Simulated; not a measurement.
# Pr4Sn2Zn10, r2SCAN: a self-consistent calculation at fixed positions

Program: an electronic-structure code (development build), plane waves with its own PAW datasets. The cell is a slab in vacuum. It was generated, and needn't be a real material.

## Input

Lengths are in Å, energies in eV and positions fractional. Keys for the starting density, mixing and convergence are left out.

```yaml
crystal:
  lattice:
    - [12.601019, 0.0, 0.0]
    - [0.865914, -4.360519, 0.0]
    - [0.0, 0.0, 17.574351]
  atoms:
    - { symbol: Pr, position: [0.699982, 0.769226, 0.039056] }
    - { symbol: Pr, position: [0.051854, 0.123118, 0.147368] }
    - { symbol: Pr, position: [0.649355, 0.82583, 0.262103] }
    - { symbol: Pr, position: [0.377377, 0.944848, 0.093581] }
    - { symbol: Sn, position: [0.566262, 0.333341, 0.140394] }
    - { symbol: Sn, position: [0.189486, 0.527073, 0.045455] }
    - { symbol: Zn, position: [0.881179, 0.179175, 0.011481] }
    - { symbol: Zn, position: [0.028916, 0.645802, 0.27528] }
    - { symbol: Zn, position: [0.879059, 0.698152, 0.175672] }
    - { symbol: Zn, position: [0.266327, 0.023607, 0.25773] }
    - { symbol: Zn, position: [0.785764, 0.251492, 0.151934] }
    - { symbol: Zn, position: [0.224968, 0.525519, 0.194564] }
    - { symbol: Zn, position: [0.97013, 0.637525, 0.032879] }
    - { symbol: Zn, position: [0.072097, 0.128904, 0.335538] }
    - { symbol: Zn, position: [0.413323, 0.446253, 0.250978] }
    - { symbol: Zn, position: [0.874998, 0.226707, 0.279852] }
kpoints:
  mp_grid: { grid: [2, 4, 1], shift: [0.5, 0.5, 0.0] }
magnetization:
  spin_polarized: false
scf:
  occupations: { method: fermi_dirac }
  lower_state_search: standard
hamiltonian:
  pseudopotentials: { kind: paw }
  xc: r2scan
basis:
  ecutwfc: 500
```

## Result

- Free energy: -73122.0152 eV per cell, -4570.1260 eV per atom (its zero depends on the PAW datasets)
- Energy extrapolated to zero smearing: -73121.1934 eV per cell
- Valence electrons: 200
- k-points at the start of the run: 4
- Spin: not polarised

Electrons near each atom are the smooth valence density's integral over a sphere (radii in Å: Pr 1.40, Sn 1.40, Zn 1.40). The spheres may overlap, only waves up to 11 Å⁻¹ are summed, and the values aren't ionic charges.

| Atom | Electrons |
|---|---|
| Pr 1 | 10.39 |
| Pr 2 | 10.44 |
| Pr 3 | 10.33 |
| Pr 4 | 10.33 |
| Sn 5 | 12.43 |
| Sn 6 | 12.30 |
| Zn 7 | 11.22 |
| Zn 8 | 11.28 |
| Zn 9 | 11.41 |
| Zn 10 | 11.15 |
| Zn 11 | 11.46 |
| Zn 12 | 11.40 |
| Zn 13 | 11.29 |
| Zn 14 | 11.11 |
| Zn 15 | 11.09 |
| Zn 16 | 11.13 |

Long-wave Fourier components of the smooth valence density, as its integral over the cell times exp(-iG·r), in electrons:

| h k l | d, Å | Re | Im |
|---|---|---|---|
| 0 0 1 | 17.574 | 80.1 | -139 |
| 1 0 0 | 12.360 | 36.8 | 3.23 |
| 1 0 1 | 10.110 | 6.79 | -8.92 |
| 1 0 -1 | 10.110 | 14.6 | 30.5 |
| 0 0 2 | 8.787 | -38.9 | -60.0 |
| 1 0 2 | 7.162 | 9.68 | 17.3 |
| 1 0 -2 | 7.162 | -3.47 | 4.85 |
| 2 0 0 | 6.180 | -1.02 | 8.56 |
| 0 0 3 | 5.858 | 7.48 | 10.2 |
| 2 0 1 | 5.830 | -4.78 | 9.35 |
| 2 0 -1 | 5.830 | -12.4 | 10.2 |
| 1 0 3 | 5.294 | 30.1 | -0.55 |
| 1 0 -3 | 5.294 | 18.5 | -1.98 |
| 2 0 2 | 5.055 | 5.70 | 10.4 |

This state isn't known to be the ground state.
